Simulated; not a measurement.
# RbLuAu, r2SCAN: a self-consistent calculation at fixed positions

Program: an electronic-structure code (development build), plane waves with its own PAW datasets. The cell is a known structure type with other elements put in, then strained and with its atoms displaced. It was generated, and needn't be a real material.

## Input

Lengths are in Å, energies in eV and positions fractional. Keys for the starting density, mixing and convergence are left out.

```yaml
crystal:
  lattice:
    - [-0.048625, 3.500423, 3.568205]
    - [3.609696, -0.00561, 3.52519]
    - [3.645481, 3.493194, -0.041396]
  atoms:
    - { symbol: Rb, position: [0.985215, 0.005121, 0.021873] }
    - { symbol: Lu, position: [0.49845, 0.494667, 0.499789] }
    - { symbol: Au, position: [0.238977, 0.234413, 0.248221] }
kpoints:
  mp_grid: { grid: [4, 5, 4], shift: [0.5, 0.0, 0.5] }
magnetization:
  spin_polarized: false
scf:
  occupations: { method: cold, width: 0.0223 }
  lower_state_search: "off"
hamiltonian:
  pseudopotentials: { kind: paw }
  xc: r2scan
basis:
  ecutwfc: 500
```

## Result

- Free energy: -31184.3255 eV per cell, -10394.7752 eV per atom (its zero depends on the PAW datasets)
- Energy extrapolated to zero smearing: -31184.3255 eV per cell
- Valence electrons: 53
- k-points at the start of the run: 40
- Spin: not polarised

Electrons near each atom are the smooth valence density's integral over a sphere (radii in Å: Rb 1.40, Lu 1.40, Au 1.40). The spheres may overlap, only waves up to 11 Å⁻¹ are summed, and the values aren't ionic charges.

| Atom | Electrons |
|---|---|
| Rb 1 | 7.60 |
| Lu 2 | 22.69 |
| Au 3 | 17.93 |

Long-wave Fourier components of the smooth valence density, as its integral over the cell times exp(-iG·r), in electrons:

| h k l | d, Å | Re | Im |
|---|---|---|---|
| 1 0 0 | 4.161 | -13.1 | -14.3 |
| 0 0 1 | 4.149 | -14.0 | -15.5 |
| 0 1 0 | 4.096 | -12.7 | -15.3 |
| 1 1 1 | 4.088 | -16.7 | 13.1 |
| 0 1 1 | 3.651 | 10.4 | -1.69 |
| 1 1 0 | 3.567 | 10.4 | -1.13 |
| 1 0 1 | 3.500 | 10.2 | -1.08 |
| 1 0 -1 | 2.582 | 28.8 | 1.47 |
| 1 -1 0 | 2.531 | 28.4 | -0.25 |
| 1 2 1 | 2.522 | 27.9 | 3.52 |
| 1 1 2 | 2.522 | 28.0 | 1.86 |
| 2 1 1 | 2.498 | 27.7 | 3.25 |
| 0 1 -1 | 2.498 | 28.0 | 1.66 |
| 1 -1 -1 | 2.205 | -11.1 | 9.07 |

This state isn't known to be the ground state.
